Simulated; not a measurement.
# Cd3Au3Pr3, PBE: a self-consistent calculation at fixed positions

Program: an electronic-structure code (development build), plane waves with its own PAW datasets. The cell is a known structure type with other elements put in, then strained and with its atoms displaced. It was generated, and needn't be a real material.

## Input

Lengths are in Å, energies in eV and positions fractional. Keys for the starting density, mixing and convergence are left out.

```yaml
crystal:
  lattice:
    - [3.898916, 6.732219, -0.02422]
    - [-4.023912, 6.804385, -0.003123]
    - [-0.01116, -0.008351, 4.157788]
  atoms:
    - { symbol: Cd, position: [0.774137, 0.214508, 0.50945] }
    - { symbol: Cd, position: [0.258259, 0.003042, 0.521495] }
    - { symbol: Cd, position: [0.024219, 0.702168, 0.489089] }
    - { symbol: Au, position: [0.051657, 0.972798, 0.034712] }
    - { symbol: Pr, position: [0.410402, 0.573602, 0.006626] }
    - { symbol: Pr, position: [0.606289, 0.010364, 0.051941] }
    - { symbol: Pr, position: [0.981573, 0.459442, 0.973319] }
    - { symbol: Au, position: [0.668691, 0.657237, 0.497274] }
    - { symbol: Au, position: [0.357509, 0.317477, 0.466555] }
kpoints:
  mp_grid: { grid: [3, 3, 4], shift: [0.5, 0.5, 0.0] }
magnetization:
  spin_polarized: false
scf:
  occupations: { method: fermi_dirac }
  lower_state_search: "off"
hamiltonian:
  pseudopotentials: { kind: paw }
  xc: pbe
basis:
  ecutwfc: 420
```

## Result

- Free energy: -85017.8730 eV per cell, -9446.4303 eV per atom (its zero depends on the PAW datasets)
- Energy extrapolated to zero smearing: -85017.1513 eV per cell
- Valence electrons: 156
- k-points at the start of the run: 19
- Spin: not polarised

Electrons near each atom are the smooth valence density's integral over a sphere (radii in Å: Cd 1.40, Au 1.40, Pr 1.40). The spheres may overlap, only waves up to 11 Å⁻¹ are summed, and the values aren't ionic charges.

| Atom | Electrons |
|---|---|
| Cd 1 | 18.77 |
| Cd 2 | 18.81 |
| Cd 3 | 18.89 |
| Au 4 | 17.88 |
| Pr 5 | 10.40 |
| Pr 6 | 10.40 |
| Pr 7 | 10.44 |
| Au 8 | 17.89 |
| Au 9 | 17.94 |

Long-wave Fourier components of the smooth valence density, as its integral over the cell times exp(-iG·r), in electrons:

| h k l | d, Å | Re | Im |
|---|---|---|---|
| 0 1 0 | 6.892 | 8.08 | 2.30 |
| 1 0 0 | 6.783 | 10.2 | -4.71 |
| 1 1 0 | 6.767 | 8.26 | 2.94 |
| 0 0 1 | 4.158 | -38.9 | -6.07 |
| 1 -1 0 | 3.961 | 8.60 | -23.5 |
| 1 2 0 | 3.952 | 25.4 | -22.4 |
| 2 1 0 | 3.890 | 15.0 | 8.52 |
| 0 1 1 | 3.564 | 6.00 | 2.38 |
| 0 1 -1 | 3.556 | 5.46 | 6.68 |
| 1 0 -1 | 3.555 | 7.59 | -3.52 |
| 1 1 -1 | 3.549 | 2.34 | 0.12 |
| 1 1 1 | 3.536 | 15.8 | -0.50 |
| 1 0 1 | 3.534 | 5.86 | -0.95 |
| 0 2 0 | 3.446 | 4.28 | -16.0 |

This state isn't known to be the ground state.
